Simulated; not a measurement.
# Bi2O9PbNb2, a composed functional: a self-consistent calculation at fixed positions

Program: an electronic-structure code (development build), plane waves with its own PAW datasets. The cell is strained, with displaced atoms. It was generated, and needn't be a real material.

## Input

Lengths are in Å, energies in eV and positions fractional. Keys for the starting density, mixing and convergence are left out.

```yaml
crystal:
  lattice:
    - [-2.724509, 2.729231, 0.000169]
    - [2.71978, -0.003937, 12.658011]
    - [2.721718, 2.726446, -0.001266]
  atoms:
    - { symbol: Bi, position: [0.215358, 0.4114, 0.827782] }
    - { symbol: Bi, position: [0.79739, 0.596082, 0.211906] }
    - { symbol: O, position: [0.196066, 0.487536, 0.287506] }
    - { symbol: O, position: [0.512306, 0.97462, 0.540022] }
    - { symbol: Pb, position: [0.92776, 0.989283, 0.014728] }
    - { symbol: O, position: [0.08351, 0.133879, 0.460061] }
    - { symbol: O, position: [0.393564, 0.838489, 0.074006] }
    - { symbol: Nb, position: [0.409083, 0.819304, 0.599442] }
    - { symbol: Nb, position: [0.56262, 0.161428, 0.412547] }
    - { symbol: O, position: [0.28972, 0.651362, 0.726458] }
    - { symbol: O, position: [0.603351, 0.363931, 0.373848] }
    - { symbol: O, position: [0.872826, 0.814021, 0.598005] }
    - { symbol: O, position: [0.599464, 0.17368, 0.960201] }
    - { symbol: O, position: [0.788824, 0.504322, 0.733381] }
kpoints:
  mp_grid: { grid: [5, 2, 5], shift: [0.0, 0.5, 0.5] }
magnetization:
  spin_polarized: false
scf:
  occupations: { method: fermi_dirac }
  lower_state_search: "off"
hamiltonian:
  pseudopotentials: { kind: paw }
  xc: { exchange: slater, correlation: none }
basis:
  ecutwfc: 420
```

## Result

- Free energy: -48601.3690 eV per cell, -3471.5264 eV per atom (its zero depends on the PAW datasets)
- Energy extrapolated to zero smearing: -48601.3363 eV per cell
- Valence electrons: 124
- k-points at the start of the run: 25
- Spin: not polarised

Electrons near each atom are the smooth valence density's integral over a sphere (radii in Å: Bi 1.40, O 0.95, Pb 1.40, Nb 1.40). The spheres may overlap, only waves up to 11 Å⁻¹ are summed, and the values aren't ionic charges.

| Atom | Electrons |
|---|---|
| Bi 1 | 12.81 |
| Bi 2 | 12.68 |
| O 3 | 5.67 |
| O 4 | 5.66 |
| Pb 5 | 11.85 |
| O 6 | 5.75 |
| O 7 | 5.76 |
| Nb 8 | 12.39 |
| Nb 9 | 12.21 |
| O 10 | 5.50 |
| O 11 | 5.39 |
| O 12 | 5.78 |
| O 13 | 5.79 |
| O 14 | 5.67 |

Long-wave Fourier components of the smooth valence density, as its integral over the cell times exp(-iG·r), in electrons:

| h k l | d, Å | Re | Im |
|---|---|---|---|
| 0 1 0 | 12.659 | -0.14 | 3.99 |
| 0 2 0 | 6.329 | 13.5 | 1.28 |
| 0 3 0 | 4.220 | -19.6 | -4.90 |
| 1 0 0 | 3.812 | -8.98 | 2.03 |
| 1 -1 0 | 3.812 | -8.93 | 2.09 |
| 0 0 1 | 3.809 | -8.22 | 2.24 |
| 0 1 1 | 3.808 | -10.0 | -0.24 |
| 1 1 0 | 3.508 | -4.75 | 6.82 |
| 1 -2 0 | 3.507 | 2.08 | 7.69 |
| 0 1 -1 | 3.505 | 2.46 | 0.51 |
| 0 2 1 | 3.504 | -2.82 | -1.25 |
| 0 4 0 | 3.165 | -13.7 | 4.03 |
| 1 2 0 | 3.068 | 27.9 | -0.96 |
| 1 -3 0 | 3.068 | 25.1 | 3.33 |

This state isn't known to be the ground state.
